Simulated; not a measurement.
# In4Ni2S8, PBE: a self-consistent calculation at fixed positions

Program: an electronic-structure code (development build), plane waves with its own PAW datasets. The cell is strained, with displaced atoms. It was generated, and needn't be a real material.

## Input

Lengths are in Å, energies in eV and positions fractional. Keys for the starting density, mixing and convergence are left out.

```yaml
crystal:
  lattice:
    - [-0.015791, 5.186217, 5.419398]
    - [5.317929, 0.044581, 5.359026]
    - [5.323465, 5.131381, 0.039045]
  atoms:
    - { symbol: In, position: [0.62512, 0.625278, 0.626367] }
    - { symbol: In, position: [0.122947, 0.623998, 0.636703] }
    - { symbol: In, position: [0.630989, 0.628115, 0.113313] }
    - { symbol: In, position: [0.62386, 0.131349, 0.625731] }
    - { symbol: Ni, position: [0.006889, 0.996459, 0.007618] }
    - { symbol: Ni, position: [0.250932, 0.249681, 0.24371] }
    - { symbol: S, position: [0.389595, 0.371324, 0.37795] }
    - { symbol: S, position: [0.389967, 0.871073, 0.869068] }
    - { symbol: S, position: [0.384404, 0.388012, 0.852797] }
    - { symbol: S, position: [0.864232, 0.390064, 0.862667] }
    - { symbol: S, position: [0.845617, 0.386969, 0.380371] }
    - { symbol: S, position: [0.874897, 0.877135, 0.850954] }
    - { symbol: S, position: [0.373242, 0.851603, 0.3834] }
    - { symbol: S, position: [0.862274, 0.867058, 0.404289] }
kpoints:
  mp_grid: { grid: [3, 3, 3], shift: [0.5, 0.0, 0.0] }
magnetization:
  spin_polarized: false
scf:
  occupations: { method: fermi_dirac }
  lower_state_search: "off"
hamiltonian:
  pseudopotentials: { kind: paw }
  xc: pbe
basis:
  ecutwfc: 420
```

## Result

- Free energy: -41291.4195 eV per cell, -2949.3871 eV per atom (its zero depends on the PAW datasets)
- Energy extrapolated to zero smearing: -41291.1769 eV per cell
- Valence electrons: 136
- k-points at the start of the run: 14
- Spin: not polarised

Electrons near each atom are the smooth valence density's integral over a sphere (radii in Å: In 1.40, Ni 1.38, S 1.32). The spheres may overlap, only waves up to 11 Å⁻¹ are summed, and the values aren't ionic charges.

| Atom | Electrons |
|---|---|
| In 1 | 11.58 |
| In 2 | 11.56 |
| In 3 | 11.53 |
| In 4 | 11.59 |
| Ni 5 | 17.28 |
| Ni 6 | 17.25 |
| S 7 | 5.33 |
| S 8 | 5.37 |
| S 9 | 5.41 |
| S 10 | 5.38 |
| S 11 | 5.38 |
| S 12 | 5.39 |
| S 13 | 5.35 |
| S 14 | 5.36 |

Long-wave Fourier components of the smooth valence density, as its integral over the cell times exp(-iG·r), in electrons:

| h k l | d, Å | Re | Im |
|---|---|---|---|
| 1 0 0 | 6.142 | -0.80 | 0.56 |
| 1 1 1 | 6.118 | -1.59 | -1.23 |
| 0 0 1 | 6.056 | 0.45 | 1.80 |
| 0 1 0 | 6.049 | -0.66 | 0.66 |
| 1 1 0 | 5.369 | 0.73 | -0.27 |
| 0 1 1 | 5.329 | -1.34 | -1.08 |
| 1 0 1 | 5.136 | -0.21 | -2.05 |
| 1 0 -1 | 3.790 | 29.9 | -1.37 |
| 1 2 1 | 3.775 | 29.7 | -1.09 |
| 2 1 1 | 3.747 | 29.6 | -0.84 |
| 1 -1 0 | 3.701 | 29.6 | -2.47 |
| 1 1 2 | 3.694 | 29.5 | -2.21 |
| 0 1 -1 | 3.677 | 29.6 | 1.61 |
| 2 1 0 | 3.243 | 25.1 | 23.7 |

This state isn't known to be the ground state.
